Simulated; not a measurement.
# Cu4F2, a composed functional: a self-consistent calculation at fixed positions

Program: an electronic-structure code (development build), plane waves with its own PAW datasets. The cell is a known structure type with other elements put in, at an estimated volume. It was generated, and needn't be a real material.

## Input

Lengths are in Å, energies in eV and positions fractional. Keys for the starting density, mixing and convergence are left out.

```yaml
crystal:
  lattice:
    - [-1.920634, 3.072212, 3.255894]
    - [3.841268, 0.0, 0.0]
    - [1.920634, 3.072212, -3.255894]
  atoms:
    - { symbol: Cu, position: [0.214, 0.162, 0.89] }
    - { symbol: Cu, position: [0.61, 0.162, 0.286] }
    - { symbol: Cu, position: [0.786, 0.838, 0.11] }
    - { symbol: Cu, position: [0.39, 0.838, 0.714] }
    - { symbol: F, position: [0.796, 0.546, 0.704] }
    - { symbol: F, position: [0.204, 0.454, 0.296] }
kpoints:
  mp_grid: { grid: [3, 3, 3], shift: [0, 0, 0] }
magnetization:
  spin_polarized: false
scf:
  occupations: { method: fermi_dirac }
hamiltonian:
  pseudopotentials: { kind: paw }
  xc: { preset: r2scan0, exx: 0.255 }
basis:
  ecutwfc: 500
```

## Result

The hybrid ran on the mesh above. Its free energy and density were then corrected to a 4×5×4 mesh, by adding the change that an r2SCAN run showed between the two meshes.

- Free energy: -28128.8358 eV per cell, -4688.1393 eV per atom (its zero depends on the PAW datasets)
- Valence electrons: 90
- k-points at the start of the run: 8
- Spin: not polarised

Electrons near each atom are the smooth valence density's integral over a sphere (radii in Å: Cu 1.40, F 0.96). The spheres may overlap, only waves up to 11 Å⁻¹ are summed, and the values aren't ionic charges.

| Atom | Electrons |
|---|---|
| Cu 1 | 18.54 |
| Cu 2 | 18.54 |
| Cu 3 | 18.54 |
| Cu 4 | 18.54 |
| F 5 | 6.66 |
| F 6 | 6.66 |

Long-wave Fourier components of the smooth valence density, as its integral over the cell times exp(-iG·r), in electrons:

| h k l | d, Å | Re | Im |
|---|---|---|---|
| 0 0 1 | 4.469 | 14.7 | 0.00 |
| 1 0 0 | 4.469 | -14.7 | 0.00 |
| 0 1 0 | 3.308 | 20.8 | 0.00 |
| 1 -1 -1 | 3.308 | 20.8 | 0.00 |
| 1 0 -1 | 3.256 | -17.6 | 0.00 |
| 1 0 1 | 3.072 | 35.6 | 0.00 |
| 0 1 -1 | 2.303 | 19.7 | 0.00 |
| 1 1 0 | 2.303 | -19.7 | 0.00 |
| 1 -1 -2 | 2.303 | 19.7 | 0.00 |
| 2 -1 -1 | 2.303 | -19.7 | 0.00 |
| 0 1 2 | 2.251 | 29.5 | 0.00 |
| 1 1 1 | 2.251 | 29.5 | 0.00 |
| 1 -1 1 | 2.251 | 29.5 | 0.00 |
| 2 -1 0 | 2.251 | 29.5 | 0.00 |

This state isn't known to be the ground state.
